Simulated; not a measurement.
# Zr4Cl2, PBE: a self-consistent calculation at fixed positions

Program: an electronic-structure code (development build), plane waves with its own PAW datasets. The cell is a known structure type with other elements put in, at an estimated volume. It was generated, and needn't be a real material.

## Input

Lengths are in Å, energies in eV and positions fractional. Keys for the starting density, mixing and convergence are left out.

```yaml
crystal:
  lattice:
    - [3.980012, 0.0, 0.0]
    - [0.0, 3.980012, 0.0]
    - [0.0, 0.0, 7.028366]
  atoms:
    - { symbol: Zr, position: [0.0, 0.0, 0.0] }
    - { symbol: Zr, position: [0.5, 0.5, 0.0] }
    - { symbol: Zr, position: [0.5, 0.0, 0.675] }
    - { symbol: Zr, position: [0.0, 0.5, 0.325] }
    - { symbol: Cl, position: [0.5, 0.0, 0.275] }
    - { symbol: Cl, position: [0.0, 0.5, 0.725] }
kpoints:
  mp_grid: { grid: [5, 5, 3], shift: [0.5, 0.5, 0.5] }
magnetization:
  spin_polarized: false
scf:
  occupations: { method: gaussian, width: 0.0128 }
  lower_state_search: "off"
hamiltonian:
  pseudopotentials: { kind: paw }
  xc: pbe
basis:
  ecutwfc: 420
```

## Result

- Free energy: -18893.8946 eV per cell, -3148.9824 eV per atom (its zero depends on the PAW datasets)
- Energy extrapolated to zero smearing: -18893.8943 eV per cell
- Valence electrons: 62
- k-points at the start of the run: 12
- Spin: not polarised

Electrons near each atom are the smooth valence density's integral over a sphere (radii in Å: Zr 1.40, Cl 1.28). The spheres may overlap, only waves up to 11 Å⁻¹ are summed, and the values aren't ionic charges.

| Atom | Electrons |
|---|---|
| Zr 1 | 10.53 |
| Zr 2 | 10.53 |
| Zr 3 | 10.12 |
| Zr 4 | 10.12 |
| Cl 5 | 6.38 |
| Cl 6 | 6.38 |

Long-wave Fourier components of the smooth valence density, as its integral over the cell times exp(-iG·r), in electrons:

| h k l | d, Å | Re | Im |
|---|---|---|---|
| 0 0 1 | 7.028 | 9.59 | 0.00 |
| 0 0 2 | 3.514 | -1.79 | 0.00 |
| 0 1 1 | 3.463 | 0.00 | 4.45 |
| 0 1 -1 | 3.463 | 0.00 | -4.45 |
| 1 0 1 | 3.463 | 0.00 | -4.45 |
| 1 0 -1 | 3.463 | 0.00 | 4.45 |
| 1 1 0 | 2.814 | -6.21 | 0.00 |
| 1 -1 0 | 2.814 | -6.21 | 0.00 |
| 0 1 2 | 2.634 | 0.00 | -6.15 |
| 0 1 -2 | 2.634 | 0.00 | 6.15 |
| 1 0 2 | 2.634 | 0.00 | 6.15 |
| 1 0 -2 | 2.634 | 0.00 | -6.15 |
| 1 1 1 | 2.613 | 15.3 | 0.00 |
| 1 1 -1 | 2.613 | 15.3 | 0.00 |

This state isn't known to be the ground state.
